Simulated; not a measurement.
# Cs4Cr4Cl12Br, r2SCAN: a self-consistent calculation at fixed positions

Program: an electronic-structure code (development build), plane waves with its own PAW datasets. The cell is a crystal's, with a point defect. It was generated, and needn't be a real material.

## Input

Lengths are in Å, energies in eV and positions fractional. Keys for the starting density, mixing and convergence are left out.

```yaml
crystal:
  lattice:
    - [3.894397, 6.808011, -0.079761]
    - [-3.468322, 6.483016, 5.903318]
    - [3.574102, -6.70209, 6.18616]
  atoms:
    - { symbol: Cs, position: [0.340724, 0.538362, 0.201657] }
    - { symbol: Cs, position: [0.336704, 0.020567, 0.694583] }
    - { symbol: Cs, position: [0.655097, 0.956046, 0.283709] }
    - { symbol: Cs, position: [0.643476, 0.483133, 0.785334] }
    - { symbol: Cr, position: [0.994532, 0.995142, 0.992366] }
    - { symbol: Cr, position: [0.01255, 0.490731, 0.506077] }
    - { symbol: Cr, position: [0.004576, 0.234876, 0.240307] }
    - { symbol: Cr, position: [0.007215, 0.753718, 0.750111] }
    - { symbol: Cl, position: [0.159353, 0.986622, 0.294441] }
    - { symbol: Cl, position: [0.170868, 0.470936, 0.807254] }
    - { symbol: Cl, position: [0.298999, 0.307568, 0.470638] }
    - { symbol: Cl, position: [0.308389, 0.811393, 0.96182] }
    - { symbol: Cl, position: [0.150419, 0.199143, 0.044903] }
    - { symbol: Cl, position: [0.14945, 0.703971, 0.56197] }
    - { symbol: Cl, position: [0.842997, 0.556641, 0.240207] }
    - { symbol: Cl, position: [0.841587, 0.051847, 0.728927] }
    - { symbol: Cl, position: [0.702378, 0.206777, 0.070591] }
    - { symbol: Cl, position: [0.701771, 0.704716, 0.566088] }
    - { symbol: Cl, position: [0.846549, 0.318435, 0.455164] }
    - { symbol: Cl, position: [0.837273, 0.824717, 0.980075] }
    - { symbol: Br, position: [0.760394, 0.681485, 0.070221] }
kpoints:
  mp_grid: { grid: [3, 2, 2], shift: [0.0, 0.5, 0.5] }
magnetization:
  spin_polarized: false
scf:
  occupations: { method: fermi_dirac, width: 0.0167 }
  lower_state_search: "off"
hamiltonian:
  pseudopotentials: { kind: paw }
  xc: r2scan
basis:
  ecutwfc: 500
```

## Result

- Free energy: -52087.5282 eV per cell, -2480.3585 eV per atom (its zero depends on the PAW datasets)
- Energy extrapolated to zero smearing: -52087.4963 eV per cell
- Valence electrons: 183
- k-points at the start of the run: 6
- Spin: not polarised

Electrons near each atom are the smooth valence density's integral over a sphere (radii in Å: Cs 1.40, Cr 1.40, Cl 1.28, Br 1.40). The spheres may overlap, only waves up to 11 Å⁻¹ are summed, and the values aren't ionic charges.

| Atom | Electrons |
|---|---|
| Cs 1 | 6.67 |
| Cs 2 | 6.67 |
| Cs 3 | 6.70 |
| Cs 4 | 6.70 |
| Cr 5 | 13.12 |
| Cr 6 | 13.18 |
| Cr 7 | 13.20 |
| Cr 8 | 13.01 |
| Cl 9 | 6.30 |
| Cl 10 | 6.22 |
| Cl 11 | 6.26 |
| Cl 12 | 6.26 |
| Cl 13 | 6.23 |
| Cl 14 | 6.27 |
| Cl 15 | 6.59 |
| Cl 16 | 6.24 |
| Cl 17 | 6.26 |
| Cl 18 | 6.24 |
| Cl 19 | 6.26 |
| Cl 20 | 6.46 |
| Br 21 | 6.85 |

Long-wave Fourier components of the smooth valence density, as its integral over the cell times exp(-iG·r), in electrons:

| h k l | d, Å | Re | Im |
|---|---|---|---|
| 0 0 1 | 8.885 | 6.51 | -1.85 |
| 0 1 0 | 8.600 | -0.42 | 6.74 |
| 1 1 -1 | 6.689 | 52.5 | -4.10 |
| 1 0 -1 | 6.643 | -4.06 | 6.26 |
| 1 0 0 | 6.643 | 54.6 | 3.77 |
| 1 1 0 | 6.515 | -3.84 | -2.60 |
| 0 1 -1 | 6.327 | 52.5 | 6.09 |
| 0 1 1 | 6.041 | 1.27 | 4.27 |
| 1 1 -2 | 4.638 | -5.53 | -4.20 |
| 1 0 -2 | 4.564 | 0.75 | -0.63 |
| 1 0 1 | 4.564 | 4.48 | 5.15 |
| 1 -1 0 | 4.527 | 7.11 | 0.95 |
| 1 2 -1 | 4.514 | 8.09 | -4.46 |
| 1 -1 -1 | 4.471 | 4.34 | 4.56 |

This state isn't known to be the ground state.
